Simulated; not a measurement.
# Cr2O8V2, r2SCAN: a self-consistent calculation at fixed positions

Program: an electronic-structure code (development build), plane waves with its own PAW datasets. The cell is disordered. It was generated, and needn't be a real material.

## Input

Lengths are in Å, energies in eV and positions fractional. Keys for the starting density, mixing and convergence are left out.

```yaml
crystal:
  lattice:
    - [5.581324, -0.051243, -0.441031]
    - [-0.301823, 5.341731, -1.085883]
    - [-0.191278, 0.186863, 5.038912]
  atoms:
    - { symbol: Cr, position: [0.129327, 0.580279, 0.146622] }
    - { symbol: Cr, position: [0.589938, 0.043076, 0.733608] }
    - { symbol: O, position: [0.075369, 0.466381, 0.657159] }
    - { symbol: O, position: [0.260019, 0.16674, 0.484028] }
    - { symbol: O, position: [0.672855, 0.482189, 0.858997] }
    - { symbol: O, position: [0.297094, 0.734627, 0.790159] }
    - { symbol: O, position: [0.041343, 0.812908, 0.558995] }
    - { symbol: O, position: [0.429479, 0.944058, 0.271639] }
    - { symbol: O, position: [0.19338, 0.002731, 0.010938] }
    - { symbol: O, position: [0.041966, 0.148225, 0.738986] }
    - { symbol: V, position: [0.647282, 0.582198, 0.359018] }
    - { symbol: V, position: [0.853273, 0.083316, 0.266565] }
kpoints:
  mp_grid: { grid: [3, 4, 4], shift: [0.5, 0.0, 0.0] }
magnetization:
  spin_polarized: false
scf:
  occupations: { method: fermi_dirac }
  lower_state_search: "off"
hamiltonian:
  pseudopotentials: { kind: paw }
  xc: r2scan
basis:
  ecutwfc: 500
```

## Result

- Free energy: -17112.4534 eV per cell, -1426.0378 eV per atom (its zero depends on the PAW datasets)
- Energy extrapolated to zero smearing: -17112.1814 eV per cell
- Valence electrons: 102
- k-points at the start of the run: 26
- Spin: not polarised

Electrons near each atom are the smooth valence density's integral over a sphere (radii in Å: Cr 1.40, O 0.95, V 1.40). The spheres may overlap, only waves up to 11 Å⁻¹ are summed, and the values aren't ionic charges.

| Atom | Electrons |
|---|---|
| Cr 1 | 12.61 |
| Cr 2 | 12.70 |
| O 3 | 5.34 |
| O 4 | 5.36 |
| O 5 | 5.37 |
| O 6 | 5.35 |
| O 7 | 5.39 |
| O 8 | 5.42 |
| O 9 | 5.37 |
| O 10 | 5.36 |
| V 11 | 11.48 |
| V 12 | 11.60 |

Long-wave Fourier components of the smooth valence density, as its integral over the cell times exp(-iG·r), in electrons:

| h k l | d, Å | Re | Im |
|---|---|---|---|
| 1 0 0 | 5.548 | 5.94 | -3.13 |
| 0 1 0 | 5.376 | 8.23 | 3.92 |
| 0 0 1 | 4.941 | -6.21 | -1.62 |
| 1 -1 0 | 4.000 | -11.5 | 2.73 |
| 0 1 -1 | 3.985 | -9.17 | -3.58 |
| 1 0 -1 | 3.946 | -1.58 | -1.25 |
| 1 1 0 | 3.735 | 1.60 | -2.37 |
| 1 0 1 | 3.478 | 4.98 | -10.2 |
| 0 1 1 | 3.368 | 2.56 | 7.46 |
| 1 1 -1 | 3.318 | 7.24 | 6.35 |
| 1 -1 1 | 3.161 | -7.44 | -5.60 |
| 1 -1 -1 | 3.059 | -12.2 | 7.86 |
| 2 0 0 | 2.774 | -1.91 | -24.0 |
| 1 1 1 | 2.727 | 4.70 | -2.49 |

This state isn't known to be the ground state.
